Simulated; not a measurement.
# La2OH, a composed functional: a self-consistent calculation at fixed positions

Program: an electronic-structure code (development build), plane waves with its own PAW datasets. The cell is a crystal's, with a point defect. It was generated, and needn't be a real material.

## Input

Lengths are in Å, energies in eV and positions fractional. Keys for the starting density, mixing and convergence are left out.

```yaml
crystal:
  lattice:
    - [-0.020108, 3.735305, -0.004033]
    - [3.735547, -0.020108, -0.012479]
    - [1.877562, 1.864011, -5.966176]
  atoms:
    - { symbol: La, position: [0.321028, 0.281272, 0.31052] }
    - { symbol: La, position: [0.573787, 0.640058, 0.667889] }
    - { symbol: O, position: [0.707554, 0.228307, 0.499773] }
    - { symbol: H, position: [0.971393, 0.004024, 0.999956] }
kpoints:
  mp_grid: { grid: [5, 5, 3], shift: [0.5, 0.0, 0.5] }
magnetization:
  spin_polarized: false
scf:
  occupations: { method: fermi_dirac }
  lower_state_search: "off"
hamiltonian:
  pseudopotentials: { kind: paw }
  xc: { exchange: { b88: 0.41, slater: 0.59 }, correlation: lyp }
basis:
  ecutwfc: 420
```

## Result

- Free energy: -12800.9663 eV per cell, -3200.2416 eV per atom (its zero depends on the PAW datasets)
- Energy extrapolated to zero smearing: -12800.9114 eV per cell
- Valence electrons: 29
- k-points at the start of the run: 38
- Spin: not polarised

Electrons near each atom are the smooth valence density's integral over a sphere (radii in Å: La 1.40, O 0.95, H 0.66). The spheres may overlap, only waves up to 11 Å⁻¹ are summed, and the values aren't ionic charges.

| Atom | Electrons |
|---|---|
| La 1 | 8.51 |
| La 2 | 8.59 |
| O 3 | 5.93 |
| H 4 | 0.53 |

Long-wave Fourier components of the smooth valence density, as its integral over the cell times exp(-iG·r), in electrons:

| h k l | d, Å | Re | Im |
|---|---|---|---|
| 0 0 1 | 5.958 | -11.9 | -0.49 |
| 0 1 1 | 3.571 | -6.01 | 2.64 |
| 1 0 1 | 3.566 | -1.18 | -5.79 |
| 1 0 0 | 3.562 | -7.35 | 2.40 |
| 0 1 0 | 3.558 | -2.84 | -5.77 |
| 0 0 2 | 2.979 | 0.36 | -0.63 |
| 0 1 2 | 2.730 | 7.40 | -1.74 |
| 1 0 2 | 2.724 | 5.56 | 7.18 |
| 1 0 -1 | 2.718 | 7.96 | -2.29 |
| 0 1 -1 | 2.712 | 6.70 | 5.32 |
| 1 -1 0 | 2.656 | 2.49 | 0.10 |
| 1 1 1 | 2.627 | 1.77 | 2.18 |
| 1 -1 -1 | 2.428 | 3.85 | 0.60 |
| 1 -1 1 | 2.423 | 0.82 | 0.06 |

This state isn't known to be the ground state.
